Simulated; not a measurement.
# H2O2, a composed functional: a self-consistent calculation at fixed positions

Program: an electronic-structure code (development build), plane waves with its own PAW datasets. The cell is a crystal's, with a point defect. It was generated, and needn't be a real material.

## Input

Lengths are in Å, energies in eV and positions fractional. Keys for the starting density, mixing and convergence are left out.

```yaml
crystal:
  lattice:
    - [1.780033, 3.073364, 0.024267]
    - [-1.806045, 3.088382, 0.013032]
    - [0.015398, 0.029515, 4.894002]
  atoms:
    - { symbol: H, position: [0.331664, 0.332512, 0.425095] }
    - { symbol: H, position: [0.665148, 0.66586, 0.574432] }
    - { symbol: O, position: [0.342562, 0.332559, 0.229887] }
    - { symbol: O, position: [0.668831, 0.664024, 0.764846] }
kpoints:
  mp_grid: { grid: [4, 4, 2], shift: [0, 0, 0] }
magnetization:
  spin_polarized: false
scf:
  occupations: { method: fermi_dirac }
hamiltonian:
  pseudopotentials: { kind: paw }
  xc: { preset: r2scan0, exx: 0.061 }
basis:
  ecutwfc: 500
```

## Result

The hybrid ran on the mesh above. Its free energy and density were then corrected to a 6×6×4 mesh, by adding the change that an r2SCAN run showed between the two meshes.

- Free energy: -1160.5820 eV per cell, -290.1455 eV per atom (its zero depends on the PAW datasets)
- Valence electrons: 14
- k-points at the start of the run: 20
- Spin: not polarised

Electrons near each atom are the smooth valence density's integral over a sphere (radii in Å: H 0.66, O 0.95). The spheres may overlap, only waves up to 11 Å⁻¹ are summed, and the values aren't ionic charges.

| Atom | Electrons |
|---|---|
| H 1 | 1.09 |
| H 2 | 1.15 |
| O 3 | 5.49 |
| O 4 | 5.51 |

Long-wave Fourier components of the smooth valence density, as its integral over the cell times exp(-iG·r), in electrons:

| h k l | d, Å | Re | Im |
|---|---|---|---|
| 0 0 1 | 4.894 | 0.08 | 0.02 |
| 0 1 0 | 3.111 | -4.99 | -0.04 |
| 1 0 0 | 3.088 | -5.09 | 0.17 |
| 1 1 0 | 3.081 | -4.71 | 0.09 |
| 0 1 1 | 2.626 | -7.14 | -0.20 |
| 1 0 1 | 2.625 | -7.09 | 0.13 |
| 0 1 -1 | 2.624 | 7.08 | -0.03 |
| 1 1 1 | 2.621 | 7.23 | -0.05 |
| 1 0 -1 | 2.598 | 6.94 | -0.32 |
| 1 1 -1 | 2.593 | -7.18 | 0.30 |
| 0 0 2 | 2.447 | -6.70 | -0.23 |
| 1 0 2 | 1.929 | 2.13 | 0.00 |
| 1 1 2 | 1.927 | 2.91 | 0.02 |
| 0 1 2 | 1.924 | 2.04 | 0.08 |

This state isn't known to be the ground state.
